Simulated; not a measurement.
# SH2, PBE: a self-consistent calculation at fixed positions

Program: an electronic-structure code (development build), plane waves with its own PAW datasets. The system is an isolated atom, molecule or cluster in a periodic box.

## Input

Lengths are in Å, energies in eV and positions fractional. Keys for the starting density, mixing and convergence are left out.

```yaml
crystal:
  lattice:
    - [11.966017, 0.0, 0.0]
    - [0.0, 11.369562, 0.0]
    - [0.0, 0.0, 11.084923]
  atoms:
    - { symbol: S, position: [0.492534162, 0.549707671, 0.461854938] }
    - { symbol: H, position: [0.427847146, 0.450292329, 0.463093233] }
    - { symbol: H, position: [0.572152854, 0.511663294, 0.538145062] }
kpoints:
  mp_grid: { grid: [1, 1, 1], shift: [0.0, 0.0, 0.0] }
magnetization:
  spin_polarized: false
scf:
  occupations: { method: gaussian, width: 0.0529 }
  lower_state_search: "off"
hamiltonian:
  pseudopotentials: { kind: paw }
  xc: pbe
basis:
  ecutwfc: 420
```

## Result

- Free energy: -934.0671 eV per cell, -311.3557 eV per atom (its zero depends on the PAW datasets)
- Energy extrapolated to zero smearing: -934.0671 eV per cell
- Valence electrons: 8
- k-points at the start of the run: 1
- Spin: not polarised

Electrons near each atom are the smooth valence density's integral over a sphere (radii in Å: S 1.32, H 0.66). The spheres may overlap, only waves up to 11 Å⁻¹ are summed, and the values aren't ionic charges.

| Atom | Electrons |
|---|---|
| S 1 | 5.59 |
| H 2 | 0.73 |
| H 3 | 0.75 |

Long-wave Fourier components of the smooth valence density, as its integral over the cell times exp(-iG·r), in electrons:

| h k l | d, Å | Re | Im |
|---|---|---|---|
| 1 0 0 | 11.966 | -7.45 | -0.28 |
| 0 1 0 | 11.370 | -7.25 | 1.60 |
| 0 0 1 | 11.085 | -7.31 | -1.37 |
| 1 1 0 | 8.242 | 6.73 | -1.30 |
| 1 -1 0 | 8.242 | 6.77 | 1.74 |
| 1 0 1 | 8.132 | 6.64 | 1.56 |
| 1 0 -1 | 8.132 | 6.97 | -1.04 |
| 0 1 1 | 7.937 | 6.94 | -0.22 |
| 0 1 -1 | 7.937 | 6.33 | -2.67 |
| 1 1 1 | 6.614 | -6.29 | 0.01 |
| 1 1 -1 | 6.614 | -6.02 | 2.32 |
| 1 -1 1 | 6.614 | -5.75 | -2.76 |
| 1 -1 -1 | 6.614 | -6.64 | -0.42 |
| 2 0 0 | 5.983 | 6.00 | 0.47 |

This state isn't known to be the ground state.
